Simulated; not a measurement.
# In4Au2Re2, PBE: a self-consistent calculation at fixed positions

Program: an electronic-structure code (development build), plane waves with its own PAW datasets. The cell is a known structure type with other elements put in, at an estimated volume. It was generated, and needn't be a real material.

## Input

Lengths are in Å, energies in eV and positions fractional. Keys for the starting density, mixing and convergence are left out.

```yaml
crystal:
  lattice:
    - [4.363627, 0.0, 0.0]
    - [2.181813, -5.138628, 0.0]
    - [0.0, 0.0, -7.264169]
  atoms:
    - { symbol: In, position: [0.36418, 0.27164, 0.94871] }
    - { symbol: In, position: [0.63582, 0.72836, 0.44871] }
    - { symbol: In, position: [0.63582, 0.72836, 0.05129] }
    - { symbol: In, position: [0.36418, 0.27164, 0.55129] }
    - { symbol: Au, position: [0.78843, 0.42314, 0.75] }
    - { symbol: Au, position: [0.21157, 0.57686, 0.25] }
    - { symbol: Re, position: [0.07451, 0.85098, 0.75] }
    - { symbol: Re, position: [0.92549, 0.14902, 0.25] }
kpoints:
  mp_grid: { grid: [5, 4, 3], shift: [0.0, 0.5, 0.0] }
magnetization:
  spin_polarized: false
scf:
  occupations: { method: methfessel_paxton, width: 0.1275 }
  lower_state_search: "off"
hamiltonian:
  pseudopotentials: { kind: paw }
  xc: pbe
basis:
  ecutwfc: 420
```

## Result

- Free energy: -70419.3141 eV per cell, -8802.4143 eV per atom (its zero depends on the PAW datasets)
- Energy extrapolated to zero smearing: -70419.3118 eV per cell
- Valence electrons: 120
- k-points at the start of the run: 20
- Spin: not polarised

Electrons near each atom are the smooth valence density's integral over a sphere (radii in Å: In 1.40, Au 1.40, Re 1.40). The spheres may overlap, only waves up to 11 Å⁻¹ are summed, and the values aren't ionic charges.

| Atom | Electrons |
|---|---|
| In 1 | 11.56 |
| In 2 | 11.56 |
| In 3 | 11.56 |
| In 4 | 11.56 |
| Au 5 | 18.06 |
| Au 6 | 18.06 |
| Re 7 | 13.16 |
| Re 8 | 13.16 |

Long-wave Fourier components of the smooth valence density, as its integral over the cell times exp(-iG·r), in electrons:

| h k l | d, Å | Re | Im |
|---|---|---|---|
| 0 1 0 | 5.139 | -19.6 | 0.00 |
| 0 1 1 | 4.195 | 8.10 | 0.00 |
| 0 1 -1 | 4.195 | -8.10 | 0.00 |
| 1 0 0 | 4.017 | 1.22 | 0.00 |
| 1 1 0 | 4.017 | 1.22 | 0.00 |
| 0 0 2 | 3.632 | -18.6 | 0.00 |
| 1 0 1 | 3.515 | -8.92 | 0.00 |
| 1 0 -1 | 3.515 | 8.92 | 0.00 |
| 1 1 1 | 3.515 | 8.93 | 0.00 |
| 1 1 -1 | 3.515 | -8.93 | 0.00 |
| 0 1 2 | 2.966 | 7.77 | 0.00 |
| 0 1 -2 | 2.966 | 7.77 | 0.00 |
| 1 2 0 | 2.695 | 11.1 | 0.00 |
| 1 -1 0 | 2.695 | 11.1 | 0.00 |

This state isn't known to be the ground state.
